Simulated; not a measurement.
# HgNa2, a composed functional: a self-consistent calculation at fixed positions

Program: an electronic-structure code (development build), plane waves with its own PAW datasets. The cell is a known structure type with other elements put in, at an estimated volume. It was generated, and needn't be a real material.

## Input

Lengths are in Å, energies in eV and positions fractional. Keys for the starting density, mixing and convergence are left out.

```yaml
crystal:
  lattice:
    - [0.0, 3.039532, 3.039532]
    - [3.039532, 0.0, 3.039532]
    - [3.039532, 3.039532, 0.0]
  atoms:
    - { symbol: Hg, position: [0.0, 0.0, 0.0] }
    - { symbol: Na, position: [0.25, 0.25, 0.25] }
    - { symbol: Na, position: [0.75, 0.75, 0.75] }
kpoints:
  mp_grid: { grid: [5, 5, 5], shift: [0.0, 0.0, 0.0] }
magnetization:
  spin_polarized: false
scf:
  occupations: { method: fermi_dirac }
  lower_state_search: "off"
hamiltonian:
  pseudopotentials: { kind: paw }
  xc:
    exchange: { pbe: { weight: 1.0, kappa: 1.171, mu: 0.2532 } }
    correlation: pbe
basis:
  ecutwfc: 420
```

## Result

- Free energy: -16862.5445 eV per cell, -5620.8482 eV per atom (its zero depends on the PAW datasets)
- Energy extrapolated to zero smearing: -16862.5317 eV per cell
- Valence electrons: 38
- k-points at the start of the run: 10
- Spin: not polarised

Electrons near each atom are the smooth valence density's integral over a sphere (radii in Å: Hg 1.40, Na 1.40). The spheres may overlap, only waves up to 11 Å⁻¹ are summed, and the values aren't ionic charges.

| Atom | Electrons |
|---|---|
| Hg 1 | 18.85 |
| Na 2 | 8.71 |
| Na 3 | 8.71 |

Long-wave Fourier components of the smooth valence density, as its integral over the cell times exp(-iG·r), in electrons:

| h k l | d, Å | Re | Im |
|---|---|---|---|
| 0 1 0 | 3.510 | 14.0 | 0.00 |
| 1 0 0 | 3.510 | 14.0 | 0.00 |
| 0 0 1 | 3.510 | 14.0 | 0.00 |
| 1 1 1 | 3.510 | 14.0 | 0.00 |
| 0 1 1 | 3.039 | -0.67 | 0.00 |
| 1 0 1 | 3.039 | -0.67 | 0.00 |
| 1 1 0 | 3.039 | -0.67 | 0.00 |
| 1 -1 0 | 2.149 | 19.8 | 0.00 |
| 0 1 -1 | 2.149 | 19.8 | 0.00 |
| 1 0 -1 | 2.149 | 19.8 | 0.00 |
| 1 2 1 | 2.149 | 19.8 | 0.00 |
| 2 1 1 | 2.149 | 19.8 | 0.00 |
| 1 1 2 | 2.149 | 19.8 | 0.00 |
| 1 -1 1 | 1.833 | 6.63 | 0.00 |

This state isn't known to be the ground state.
